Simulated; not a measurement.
# Ni4CeZn, PBE: a self-consistent calculation at fixed positions

Program: an electronic-structure code (development build), plane waves with its own PAW datasets. The cell is a known structure type with other elements put in, at an estimated volume. It was generated, and needn't be a real material.

## Input

Lengths are in Å, energies in eV and positions fractional. Keys for the starting density, mixing and convergence are left out.

```yaml
crystal:
  lattice:
    - [0.0, 3.417721, 3.417721]
    - [3.417721, 0.0, 3.417721]
    - [3.417721, 3.417721, 0.0]
  atoms:
    - { symbol: Ni, position: [0.62567, 0.62567, 0.62567] }
    - { symbol: Ni, position: [0.12299, 0.62567, 0.62567] }
    - { symbol: Ni, position: [0.62567, 0.62567, 0.12299] }
    - { symbol: Ni, position: [0.62567, 0.12299, 0.62567] }
    - { symbol: Ce, position: [0.25, 0.25, 0.25] }
    - { symbol: Zn, position: [0.0, 0.0, 0.0] }
kpoints:
  mp_grid: { grid: [5, 5, 5], shift: [0.0, 0.0, 0.0] }
magnetization:
  spin_polarized: false
scf:
  occupations: { method: fermi_dirac }
  lower_state_search: "off"
hamiltonian:
  pseudopotentials: { kind: paw }
  xc: pbe
basis:
  ecutwfc: 420
```

## Result

- Free energy: -33255.8171 eV per cell, -5542.6362 eV per atom (its zero depends on the PAW datasets)
- Energy extrapolated to zero smearing: -33255.7549 eV per cell
- Valence electrons: 96
- k-points at the start of the run: 10
- Spin: not polarised

Electrons near each atom are the smooth valence density's integral over a sphere (radii in Å: Ni 1.38, Ce 1.40, Zn 1.40). The spheres may overlap, only waves up to 11 Å⁻¹ are summed, and the values aren't ionic charges.

| Atom | Electrons |
|---|---|
| Ni 1 | 18.01 |
| Ni 2 | 18.01 |
| Ni 3 | 18.01 |
| Ni 4 | 18.01 |
| Ce 5 | 9.62 |
| Zn 6 | 11.41 |

Long-wave Fourier components of the smooth valence density, as its integral over the cell times exp(-iG·r), in electrons:

| h k l | d, Å | Re | Im |
|---|---|---|---|
| 0 0 1 | 3.946 | -11.6 | 15.0 |
| 0 1 0 | 3.946 | -11.6 | 15.0 |
| 1 0 0 | 3.946 | -11.6 | 15.0 |
| 1 1 1 | 3.946 | -11.6 | -15.0 |
| 0 1 1 | 3.418 | 2.93 | 0.00 |
| 1 0 1 | 3.418 | 2.93 | 0.00 |
| 1 1 0 | 3.418 | 2.93 | 0.00 |
| 1 2 1 | 2.417 | 10.2 | 0.00 |
| 2 1 1 | 2.417 | 10.2 | 0.00 |
| 0 1 -1 | 2.417 | 10.2 | 0.00 |
| 1 0 -1 | 2.417 | 10.2 | 0.00 |
| 1 1 2 | 2.417 | 10.2 | 0.00 |
| 1 -1 0 | 2.417 | 10.2 | 0.00 |
| 0 1 2 | 2.061 | 21.7 | 16.7 |

This state isn't known to be the ground state.
